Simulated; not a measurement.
# Sr2H6Au2RbB, r2SCAN: a self-consistent calculation at fixed positions

Program: an electronic-structure code (development build), plane waves with its own PAW datasets. The cell is a stack of two films. It was generated, and needn't be a real material.

## Input

Lengths are in Å, energies in eV and positions fractional. Keys for the starting density, mixing and convergence are left out.

```yaml
crystal:
  lattice:
    - [3.651115, 0.019362, -0.102724]
    - [0.098882, 3.766886, -0.008718]
    - [-0.33126, -0.020908, 12.936144]
  atoms:
    - { symbol: Sr, position: [0.518334, 0.719619, 0.285985] }
    - { symbol: Sr, position: [0.031602, 0.256477, 0.030374] }
    - { symbol: H, position: [0.547713, 0.223671, 0.15485] }
    - { symbol: H, position: [0.063536, 0.732753, 0.162991] }
    - { symbol: Au, position: [0.558174, 0.728683, 0.606473] }
    - { symbol: Au, position: [0.028953, 0.232398, 0.350204] }
    - { symbol: Rb, position: [0.949337, 0.807316, 0.810975] }
    - { symbol: B, position: [0.458977, 0.338468, 0.956498] }
    - { symbol: H, position: [0.449301, 0.085162, 0.695826] }
    - { symbol: H, position: [0.436558, 0.593889, 0.713132] }
    - { symbol: H, position: [0.183729, 0.329212, 0.903714] }
    - { symbol: H, position: [0.697585, 0.327988, 0.906095] }
kpoints:
  mp_grid: { grid: [5, 5, 2], shift: [0.5, 0.0, 0.0] }
magnetization:
  spin_polarized: false
scf:
  occupations: { method: fermi_dirac }
  lower_state_search: "off"
hamiltonian:
  pseudopotentials: { kind: paw }
  xc: r2scan
basis:
  ecutwfc: 500
```

## Result

- Free energy: -36959.0653 eV per cell, -3079.9221 eV per atom (its zero depends on the PAW datasets)
- Energy extrapolated to zero smearing: -36959.0057 eV per cell
- Valence electrons: 76
- k-points at the start of the run: 26
- Spin: not polarised

Electrons near each atom are the smooth valence density's integral over a sphere (radii in Å: Sr 1.40, H 0.66, Au 1.40, Rb 1.40, B 1.15). The spheres may overlap, only waves up to 11 Å⁻¹ are summed, and the values aren't ionic charges.

| Atom | Electrons |
|---|---|
| Sr 1 | 8.30 |
| Sr 2 | 8.74 |
| H 3 | 0.62 |
| H 4 | 0.65 |
| Au 5 | 17.87 |
| Au 6 | 18.01 |
| Rb 7 | 7.62 |
| B 8 | 3.61 |
| H 9 | 0.59 |
| H 10 | 0.72 |
| H 11 | 0.92 |
| H 12 | 0.92 |

Long-wave Fourier components of the smooth valence density, as its integral over the cell times exp(-iG·r), in electrons:

| h k l | d, Å | Re | Im |
|---|---|---|---|
| 0 0 1 | 12.922 | -10.0 | -4.58 |
| 0 0 2 | 6.461 | -5.73 | 5.44 |
| 0 0 3 | 4.307 | 25.2 | 9.85 |
| 0 1 0 | 3.766 | -1.50 | 1.53 |
| 1 0 0 | 3.646 | 2.40 | 2.37 |
| 0 1 -1 | 3.619 | 17.7 | -9.87 |
| 0 1 1 | 3.613 | -18.5 | -10.4 |
| 1 0 -1 | 3.559 | 14.3 | 8.24 |
| 1 0 1 | 3.461 | 3.40 | -14.5 |
| 0 1 -2 | 3.258 | -21.1 | -10.0 |
| 1 0 -2 | 3.250 | -5.57 | -22.8 |
| 0 1 2 | 3.250 | 16.5 | -5.10 |
| 0 0 4 | 3.230 | -15.2 | -19.8 |
| 1 0 2 | 3.105 | 3.86 | 20.7 |

This state isn't known to be the ground state.
